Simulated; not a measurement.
# Au4Gd4, a composed functional: a self-consistent calculation at fixed positions

Program: an electronic-structure code (development build), plane waves with its own PAW datasets. The cell is strained, with displaced atoms. It was generated, and needn't be a real material.

## Input

Lengths are in Å, energies in eV and positions fractional. Keys for the starting density, mixing and convergence are left out.

```yaml
crystal:
  lattice:
    - [3.546921, 3.640229, -3.496388]
    - [-3.545019, 3.661634, 3.519695]
    - [3.663506, 0.012604, 3.625578]
  atoms:
    - { symbol: Au, position: [0.003977, 0.997413, 0.020532] }
    - { symbol: Au, position: [0.458891, 0.473463, 0.010318] }
    - { symbol: Au, position: [0.76511, 0.255316, 0.497514] }
    - { symbol: Au, position: [0.259495, 0.735193, 0.483537] }
    - { symbol: Gd, position: [0.244334, 0.267931, 0.507] }
    - { symbol: Gd, position: [0.747873, 0.750371, 0.498232] }
    - { symbol: Gd, position: [0.482263, 0.98855, 0.977491] }
    - { symbol: Gd, position: [0.997319, 0.475107, 0.977311] }
kpoints:
  mp_grid: { grid: [3, 3, 4], shift: [0.5, 0.0, 0.0] }
magnetization:
  spin_polarized: false
scf:
  occupations: { method: fermi_dirac }
  lower_state_search: "off"
hamiltonian:
  pseudopotentials: { kind: paw }
  xc: { exchange: { rpbe: 0.62, slater: 0.38 }, correlation: lda }
basis:
  ecutwfc: 420
```

## Result

- Free energy: -89636.6204 eV per cell, -11204.5775 eV per atom (its zero depends on the PAW datasets)
- Energy extrapolated to zero smearing: -89634.9428 eV per cell
- Valence electrons: 148
- k-points at the start of the run: 19
- Spin: not polarised

Electrons near each atom are the smooth valence density's integral over a sphere (radii in Å: Au 1.40, Gd 1.40). The spheres may overlap, only waves up to 11 Å⁻¹ are summed, and the values aren't ionic charges.

| Atom | Electrons |
|---|---|
| Au 1 | 17.92 |
| Au 2 | 17.95 |
| Au 3 | 17.93 |
| Au 4 | 17.94 |
| Gd 5 | 15.96 |
| Gd 6 | 15.89 |
| Gd 7 | 15.90 |
| Gd 8 | 15.94 |

Long-wave Fourier components of the smooth valence density, as the integral over the cell of the density times exp(-iG·r), in electrons:

| h k l | d, Å | Re | Im |
|---|---|---|---|
| 0 1 0 | 5.904 | -3.43 | -3.77 |
| 1 0 0 | 5.880 | 1.58 | -6.18 |
| 0 0 1 | 5.154 | -0.36 | -0.38 |
| 1 -1 0 | 4.988 | 0.13 | 8.00 |
| 1 0 1 | 3.896 | -0.97 | -6.03 |
| 0 1 -1 | 3.887 | 1.45 | -2.29 |
| 0 1 1 | 3.878 | 5.38 | -3.97 |
| 1 0 -1 | 3.856 | 0.32 | -4.37 |
| 1 1 0 | 3.651 | 4.81 | 0.69 |
| 1 -1 1 | 3.603 | 5.73 | -7.07 |
| 1 -1 -1 | 3.565 | 5.75 | 1.05 |
| 1 -2 0 | 3.031 | -0.46 | -3.29 |
| 2 -1 0 | 3.021 | 2.96 | -1.86 |
| 1 1 1 | 2.986 | 0.31 | -5.39 |

This state isn't known to be the ground state. Spin polarisation was switched off, and a magnetic state may lie much lower.
